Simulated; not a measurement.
# N2Ag2O2C2, a composed functional: a self-consistent calculation at fixed positions

Program: an electronic-structure code (development build), plane waves with its own PAW datasets. The cell matches entry 2310529 of the Crystallography Open Database, at 0.989 times its volume per atom.

## Input

Lengths are in Å, energies in eV and positions fractional. Keys for the starting density, mixing and convergence are left out.

```yaml
crystal:
  lattice:
    - [5.45235513, 0.0, 0.0]
    - [0.0, 6.34796398, 0.0]
    - [0.0, 0.0, 3.4031144]
  atoms:
    - { symbol: "N", position: [0.7865, 0.25, 0.2211] }
    - { symbol: "N", position: [0.2135, 0.75, 0.7789] }
    - { symbol: Ag, position: [0.0, 0.0, 0.0] }
    - { symbol: Ag, position: [0.0, 0.5, 0.0] }
    - { symbol: O, position: [0.3772, 0.25, 0.4415] }
    - { symbol: O, position: [0.6228, 0.75, 0.5585] }
    - { symbol: C, position: [0.5792, 0.25, 0.3259] }
    - { symbol: C, position: [0.4208, 0.75, 0.6741] }
kpoints:
  mp_grid: { grid: [4, 3, 5], shift: [0.5, 0.5, 0.5] }
magnetization:
  spin_polarized: false
scf:
  occupations: { method: cold, width: 0.0425 }
  lower_state_search: "off"
hamiltonian:
  pseudopotentials: { kind: paw }
  xc: { exchange: { slater: 0.77, pbe: 0.23 }, correlation: lyp }
basis:
  ecutwfc: 420
```

## Result

- Free energy: -17215.8877 eV per cell, -2151.9860 eV per atom (its zero depends on the PAW datasets)
- Energy extrapolated to zero smearing: -17215.8877 eV per cell
- Valence electrons: 68
- k-points at the start of the run: 20
- Spin: not polarised

Electrons near each atom are the smooth valence density's integral over a sphere (radii in Å: N 1.02, Ag 1.40, O 0.95, C 1.06). The spheres may overlap, only waves up to 11 Å⁻¹ are summed, and the values aren't ionic charges.

| Atom | Electrons |
|---|---|
| N 1 | 5.41 |
| N 2 | 5.41 |
| Ag 3 | 18.04 |
| Ag 4 | 18.04 |
| O 5 | 5.98 |
| O 6 | 5.98 |
| C 7 | 5.74 |
| C 8 | 5.74 |

Long-wave Fourier components of the smooth valence density, as its integral over the cell times exp(-iG·r), in electrons:

| h k l | d, Å | Re | Im |
|---|---|---|---|
| 1 0 0 | 5.452 | 21.7 | 0.00 |
| 1 1 0 | 4.136 | 3.47 | 0.00 |
| 1 -1 0 | 4.136 | -3.47 | 0.00 |
| 0 0 1 | 3.403 | 17.6 | 0.00 |
| 0 2 0 | 3.174 | 5.52 | 0.00 |
| 0 1 1 | 2.999 | -13.5 | 0.00 |
| 0 1 -1 | 2.999 | 13.5 | 0.00 |
| 1 0 1 | 2.887 | 37.9 | 0.00 |
| 1 0 -1 | 2.887 | 26.2 | 0.00 |
| 1 2 0 | 2.743 | 31.4 | 0.00 |
| 1 -2 0 | 2.743 | 31.4 | 0.00 |
| 2 0 0 | 2.726 | 19.9 | 0.00 |
| 1 1 1 | 2.628 | 8.97 | 0.00 |
| 1 1 -1 | 2.628 | 1.92 | 0.00 |

This state isn't known to be the ground state.
